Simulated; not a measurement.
# Gd3S3I3, r2SCAN: a self-consistent calculation at fixed positions

Program: an electronic-structure code (development build), plane waves with its own PAW datasets. The cell matches entry 1008318 of the Crystallography Open Database, at 1.013 times its volume per atom.

## Input

Lengths are in Å, energies in eV and positions fractional. Keys for the starting density, mixing and convergence are left out.

```yaml
crystal:
  lattice:
    - [10.78386066, 0.0, 0.0]
    - [-5.39193033, 9.3390925, 0.0]
    - [0.0, 0.0, 4.19723887]
  atoms:
    - { symbol: Gd, position: [0.814, 0.179, 0.5] }
    - { symbol: Gd, position: [0.365, 0.186, 0.5] }
    - { symbol: Gd, position: [0.821, 0.635, 0.5] }
    - { symbol: S, position: [0.184, 0.368, 0.5] }
    - { symbol: S, position: [0.184, 0.816, 0.5] }
    - { symbol: S, position: [0.632, 0.816, 0.5] }
    - { symbol: I, position: [0.517, 0.498, 0.0] }
    - { symbol: I, position: [0.981, 0.483, 0.0] }
    - { symbol: I, position: [0.502, 0.019, 0.0] }
kpoints:
  mp_grid: { grid: [2, 2, 4], shift: [0.0, 0.0, 0.5] }
magnetization:
  spin_polarized: false
scf:
  occupations: { method: fermi_dirac }
  lower_state_search: standard
hamiltonian:
  pseudopotentials: { kind: paw }
  xc: r2scan
basis:
  ecutwfc: 500
```

## Result

- Free energy: -53320.8043 eV per cell, -5924.5338 eV per atom (its zero depends on the PAW datasets)
- Energy extrapolated to zero smearing: -53320.5193 eV per cell
- Valence electrons: 123
- k-points at the start of the run: 4
- Spin: not polarised

Electrons near each atom are the smooth valence density's integral over a sphere (radii in Å: Gd 1.40, S 1.32, I 1.40). The spheres may overlap, only waves up to 11 Å⁻¹ are summed, and the values aren't ionic charges.

| Atom | Electrons |
|---|---|
| Gd 1 | 15.63 |
| Gd 2 | 15.63 |
| Gd 3 | 15.63 |
| S 4 | 4.94 |
| S 5 | 4.94 |
| S 6 | 4.94 |
| I 7 | 15.02 |
| I 8 | 15.02 |
| I 9 | 15.02 |

Long-wave Fourier components of the smooth valence density, as its integral over the cell times exp(-iG·r), in electrons:

| h k l | d, Å | Re | Im |
|---|---|---|---|
| 0 1 0 | 9.339 | -12.7 | -15.3 |
| 1 0 0 | 9.339 | -12.7 | 15.3 |
| 1 -1 0 | 9.339 | -12.7 | -15.3 |
| 1 1 0 | 5.392 | -31.3 | -1.40 |
| 1 -2 0 | 5.392 | -31.3 | -1.40 |
| 2 -1 0 | 5.392 | -31.3 | 1.40 |
| 0 2 0 | 4.670 | 13.4 | -23.1 |
| 2 0 0 | 4.670 | 13.4 | 23.1 |
| 2 -2 0 | 4.670 | 13.4 | -23.1 |
| 0 0 1 | 4.197 | -13.3 | 0.00 |
| 0 1 1 | 3.828 | -14.8 | 6.25 |
| 0 1 -1 | 3.828 | -14.8 | 6.25 |
| 1 0 1 | 3.828 | -14.8 | -6.25 |
| 1 0 -1 | 3.828 | -14.8 | -6.25 |

This state isn't known to be the ground state.
